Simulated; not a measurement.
# Pb2CoTeO6, PBE: a self-consistent calculation at fixed positions

Program: an electronic-structure code (development build), plane waves with its own PAW datasets. The cell matches entry 2002812 of the Crystallography Open Database, at 1.047 times its volume per atom.

## Input

Lengths are in Å, energies in eV and positions fractional. Keys for the starting density, mixing and convergence are left out.

```yaml
crystal:
  lattice:
    - [-2.873861, 2.873861, 4.063033]
    - [2.873861, -2.873861, 4.063033]
    - [2.873861, 2.873861, -4.063033]
  atoms:
    - { symbol: Pb, position: [0.25, 0.75, 0.5] }
    - { symbol: Pb, position: [0.75, 0.25, 0.5] }
    - { symbol: Co, position: [0.0, 0.0, 0.0] }
    - { symbol: Te, position: [0.5, 0.5, 0.0] }
    - { symbol: O, position: [0.26145, 0.26145, 0.5229] }
    - { symbol: O, position: [0.26145, 0.73855, 0.0] }
    - { symbol: O, position: [0.73855, 0.73855, 0.4771] }
    - { symbol: O, position: [0.73855, 0.26145, 0.0] }
    - { symbol: O, position: [0.2596, 0.2596, 0.0] }
    - { symbol: O, position: [0.7404, 0.7404, 0.0] }
kpoints:
  mp_grid: { grid: [4, 4, 5], shift: [0.5, 0.5, 0.0] }
magnetization:
  spin_polarized: false
scf:
  occupations: { method: fermi_dirac }
  lower_state_search: "off"
hamiltonian:
  pseudopotentials: { kind: paw }
  xc: pbe
basis:
  ecutwfc: 420
```

## Result

- Free energy: -39317.1611 eV per cell, -3931.7161 eV per atom (its zero depends on the PAW datasets)
- Energy extrapolated to zero smearing: -39317.0812 eV per cell
- Valence electrons: 97
- k-points at the start of the run: 26
- Spin: not polarised

Electrons near each atom are the smooth valence density's integral over a sphere (radii in Å: Pb 1.40, Co 1.39, Te 1.40, O 0.95). The spheres may overlap, only waves up to 11 Å⁻¹ are summed, and the values aren't ionic charges.

| Atom | Electrons |
|---|---|
| Pb 1 | 11.73 |
| Pb 2 | 11.73 |
| Co 3 | 16.37 |
| Te 4 | 15.22 |
| O 5 | 5.69 |
| O 6 | 5.69 |
| O 7 | 5.69 |
| O 8 | 5.69 |
| O 9 | 5.68 |
| O 10 | 5.68 |

Long-wave Fourier components of the smooth valence density, as its integral over the cell times exp(-iG·r), in electrons:

| h k l | d, Å | Re | Im |
|---|---|---|---|
| 0 1 0 | 4.692 | 0.31 | 0.00 |
| 0 1 -1 | 4.692 | 0.31 | 0.00 |
| 1 0 0 | 4.692 | 0.31 | 0.00 |
| 1 0 -1 | 4.692 | 0.31 | 0.00 |
| 0 0 1 | 4.064 | 16.8 | 0.00 |
| 1 -1 0 | 4.064 | 16.8 | 0.00 |
| 1 1 -1 | 4.063 | 16.7 | 0.00 |
| 1 -1 1 | 2.874 | 26.6 | 0.00 |
| 1 -1 -1 | 2.874 | 26.6 | 0.00 |
| 2 0 -1 | 2.873 | 26.6 | 0.00 |
| 0 2 -1 | 2.873 | 26.6 | 0.00 |
| 1 1 0 | 2.873 | 26.6 | 0.00 |
| 1 1 -2 | 2.873 | 26.6 | 0.00 |
| 0 1 1 | 2.451 | 4.17 | 0.00 |

This state isn't known to be the ground state.
